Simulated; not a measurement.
# O2Re, PBE0: a self-consistent calculation at fixed positions

Program: an electronic-structure code (development build), plane waves with its own PAW datasets. The cell is a known structure type with other elements put in, then strained and with its atoms displaced. It was generated, and needn't be a real material.

## Input

Lengths are in Å, energies in eV and positions fractional. Keys for the starting density, mixing and convergence are left out.

```yaml
crystal:
  lattice:
    - [0.00103, 2.482941, 2.483811]
    - [2.484808, -0.000461, 2.485301]
    - [2.483442, 2.483066, 0.000905]
  atoms:
    - { symbol: O, position: [0.168538, 0.26957, 0.247819] }
    - { symbol: O, position: [0.757052, 0.780582, 0.73027] }
    - { symbol: Re, position: [0.993714, 0.988981, 0.042248], spin: 2.0 }
kpoints:
  mp_grid: { grid: [6, 6, 6], shift: [0, 0, 0] }
magnetization:
  spin_polarized: true
scf:
  occupations: { method: fermi_dirac }
hamiltonian:
  pseudopotentials: { kind: paw }
  xc: pbe0
basis:
  ecutwfc: 420
```

## Result

- Free energy: -11998.3795 eV per cell, -3999.4598 eV per atom (its zero depends on the PAW datasets)
- Energy extrapolated to zero smearing: -11998.3795 eV per cell
- Valence electrons: 27
- k-points at the start of the run: 112
- Spin: collinear
- Total spin moment of the cell: about 1.0 μB

Electrons near each atom are the smooth valence density's integral over a sphere (radii in Å: O 0.95, Re 1.40). The spheres may overlap, only waves up to 11 Å⁻¹ are summed, and the values aren't ionic charges. The spin moments are the program's own, from other spheres that don't overlap.

| Atom | Electrons | Spin moment, μB |
|---|---|---|
| O 1 | 5.84 | 0.04 |
| O 2 | 5.80 | 0.02 |
| Re 3 | 13.83 | 0.48 |

Long-wave Fourier components of the smooth valence density, as the integral over the cell of the density times exp(-iG·r), in electrons:

| h k l | d, Å | Re | Im |
|---|---|---|---|
| 0 1 0 | 2.869 | 7.96 | 0.48 |
| 1 1 1 | 2.868 | 5.43 | -1.51 |
| 0 0 1 | 2.867 | 6.95 | -2.04 |
| 1 0 0 | 2.867 | 9.98 | 0.85 |
| 1 1 0 | 2.484 | -0.96 | 0.13 |
| 0 1 1 | 2.484 | -1.23 | -0.61 |
| 1 0 1 | 2.483 | -0.91 | -3.75 |
| 1 2 1 | 1.757 | 8.23 | -0.35 |
| 0 1 -1 | 1.756 | 7.94 | 0.00 |
| 1 -1 0 | 1.756 | 8.03 | 1.74 |
| 2 1 1 | 1.756 | 7.26 | 1.18 |
| 1 1 2 | 1.756 | 8.02 | -0.41 |
| 1 0 -1 | 1.756 | 7.94 | 1.82 |
| 1 2 0 | 1.498 | 0.91 | 0.50 |

This state isn't known to be the ground state.
